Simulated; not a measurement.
# LaBi, r2SCAN: a self-consistent calculation at fixed positions

Program: an electronic-structure code (development build), plane waves with its own PAW datasets. The cell is a known structure type with other elements put in, then strained and with its atoms displaced. It was generated, and needn't be a real material.

## Input

Lengths are in Å, energies in eV and positions fractional. Keys for the starting density, mixing and convergence are left out.

```yaml
crystal:
  lattice:
    - [4.021668, -0.002049, -0.000621]
    - [-0.002049, 4.022014, -0.000253]
    - [-0.000621, -0.000253, 4.023556]
  atoms:
    - { symbol: La, position: [0.010205, 0.989979, 0.032352] }
    - { symbol: Bi, position: [0.41397, 0.501432, 0.523558] }
kpoints:
  mp_grid: { grid: [5, 5, 5], shift: [0.5, 0.5, 0.5] }
magnetization:
  spin_polarized: false
scf:
  occupations: { method: fermi_dirac }
  lower_state_search: "off"
hamiltonian:
  pseudopotentials: { kind: paw }
  xc: r2scan
basis:
  ecutwfc: 500
```

## Result

- Free energy: -18677.6214 eV per cell, -9338.8107 eV per atom (its zero depends on the PAW datasets)
- Energy extrapolated to zero smearing: -18677.6062 eV per cell
- Valence electrons: 26
- k-points at the start of the run: 63
- Spin: not polarised

Electrons near each atom are the smooth valence density's integral over a sphere (radii in Å: La 1.40, Bi 1.40). The spheres may overlap, only waves up to 11 Å⁻¹ are summed, and the values aren't ionic charges.

| Atom | Electrons |
|---|---|
| La 1 | 8.19 |
| Bi 2 | 13.06 |

Long-wave Fourier components of the smooth valence density, as its integral over the cell times exp(-iG·r), in electrons:

| h k l | d, Å | Re | Im |
|---|---|---|---|
| 0 0 1 | 4.024 | -4.49 | 0.33 |
| 0 1 0 | 4.022 | -4.49 | 0.47 |
| 1 0 0 | 4.022 | -2.99 | -5.80 |
| 1 -1 0 | 2.845 | 9.95 | 3.42 |
| 1 0 -1 | 2.845 | 9.35 | 5.23 |
| 0 1 -1 | 2.845 | 10.8 | 1.98 |
| 0 1 1 | 2.844 | 10.9 | -1.67 |
| 1 0 1 | 2.844 | 10.4 | 1.88 |
| 1 1 0 | 2.842 | 10.0 | 3.76 |
| 1 -1 -1 | 2.323 | -1.86 | -3.35 |
| 1 -1 1 | 2.323 | -2.81 | -2.91 |
| 1 1 -1 | 2.322 | -1.97 | -2.98 |
| 1 1 1 | 2.321 | -2.78 | -2.53 |
| 0 0 2 | 2.012 | 5.37 | -1.80 |

This state isn't known to be the ground state.
